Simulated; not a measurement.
# Bi4MnS6Se, a composed functional: a self-consistent calculation at fixed positions

Program: an electronic-structure code (development build), plane waves with its own PAW datasets. The cell is a crystal's, with a point defect. It was generated, and needn't be a real material.

## Input

Lengths are in Å, energies in eV and positions fractional. Keys for the starting density, mixing and convergence are left out.

```yaml
crystal:
  lattice:
    - [-0.013134, 3.945187, 0.168415]
    - [6.434764, -1.993959, -0.131331]
    - [3.082768, -0.495312, -11.138711]
  atoms:
    - { symbol: Bi, position: [0.127443, 0.249568, 0.07482] }
    - { symbol: Bi, position: [0.877907, 0.74959, 0.935731] }
    - { symbol: Bi, position: [0.319597, 0.64141, 0.34234] }
    - { symbol: Bi, position: [0.679343, 0.350655, 0.66264] }
    - { symbol: Mn, position: [0.007906, 0.003781, 0.504235] }
    - { symbol: S, position: [0.965982, 0.934086, 0.298602] }
    - { symbol: S, position: [0.017036, 0.05855, 0.698539] }
    - { symbol: S, position: [0.239278, 0.501052, 0.859913] }
    - { symbol: S, position: [0.74228, 0.482421, 0.140659] }
    - { symbol: S, position: [0.349611, 0.696762, 0.549783] }
    - { symbol: S, position: [0.654324, 0.301903, 0.448871] }
    - { symbol: Se, position: [0.496051, 0.993717, 0.00949] }
kpoints:
  mp_grid: { grid: [5, 3, 2], shift: [0.5, 0.0, 0.0] }
magnetization:
  spin_polarized: false
scf:
  occupations: { method: fermi_dirac }
  lower_state_search: "off"
hamiltonian:
  pseudopotentials: { kind: paw }
  xc: { exchange: { slater: 0.48, b88: 0.52 }, correlation: pbe }
total_charge: 2
basis:
  ecutwfc: 420
```

## Result

- Free energy: -63471.5029 eV per cell, -5289.2919 eV per atom (its zero depends on the PAW datasets)
- Energy extrapolated to zero smearing: -63471.2941 eV per cell
- Valence electrons: 125
- k-points at the start of the run: 16
- Spin: not polarised

Electrons near each atom are the smooth valence density's integral over a sphere (radii in Å: Bi 1.40, Mn 1.40, S 1.32, Se 1.40). The spheres may overlap, only waves up to 11 Å⁻¹ are summed, and the values aren't ionic charges.

| Atom | Electrons |
|---|---|
| Bi 1 | 12.71 |
| Bi 2 | 12.68 |
| Bi 3 | 12.64 |
| Bi 4 | 12.61 |
| Mn 5 | 13.95 |
| S 6 | 5.17 |
| S 7 | 5.19 |
| S 8 | 5.14 |
| S 9 | 5.21 |
| S 10 | 5.14 |
| S 11 | 5.13 |
| Se 12 | 14.96 |

Long-wave Fourier components of the smooth valence density, as its integral over the cell times exp(-iG·r), in electrons:

| h k l | d, Å | Re | Im |
|---|---|---|---|
| 0 0 1 | 11.085 | 4.42 | -1.24 |
| 0 1 0 | 6.182 | 8.77 | -0.43 |
| 0 1 1 | 6.166 | 9.35 | 0.60 |
| 0 0 2 | 5.543 | 30.4 | -3.11 |
| 0 1 -1 | 4.862 | -2.94 | 0.99 |
| 0 1 2 | 4.838 | -5.81 | -1.20 |
| 1 0 0 | 3.767 | 7.58 | -0.72 |
| 1 -1 0 | 3.731 | 6.25 | 0.08 |
| 1 -1 -1 | 3.726 | -16.9 | -0.52 |
| 0 0 3 | 3.695 | 19.6 | -2.44 |
| 0 1 -2 | 3.658 | 48.5 | 4.35 |
| 0 1 3 | 3.642 | -21.3 | 1.82 |
| 1 0 1 | 3.568 | -17.4 | 1.28 |
| 1 0 -1 | 3.566 | 5.98 | -0.58 |

This state isn't known to be the ground state.
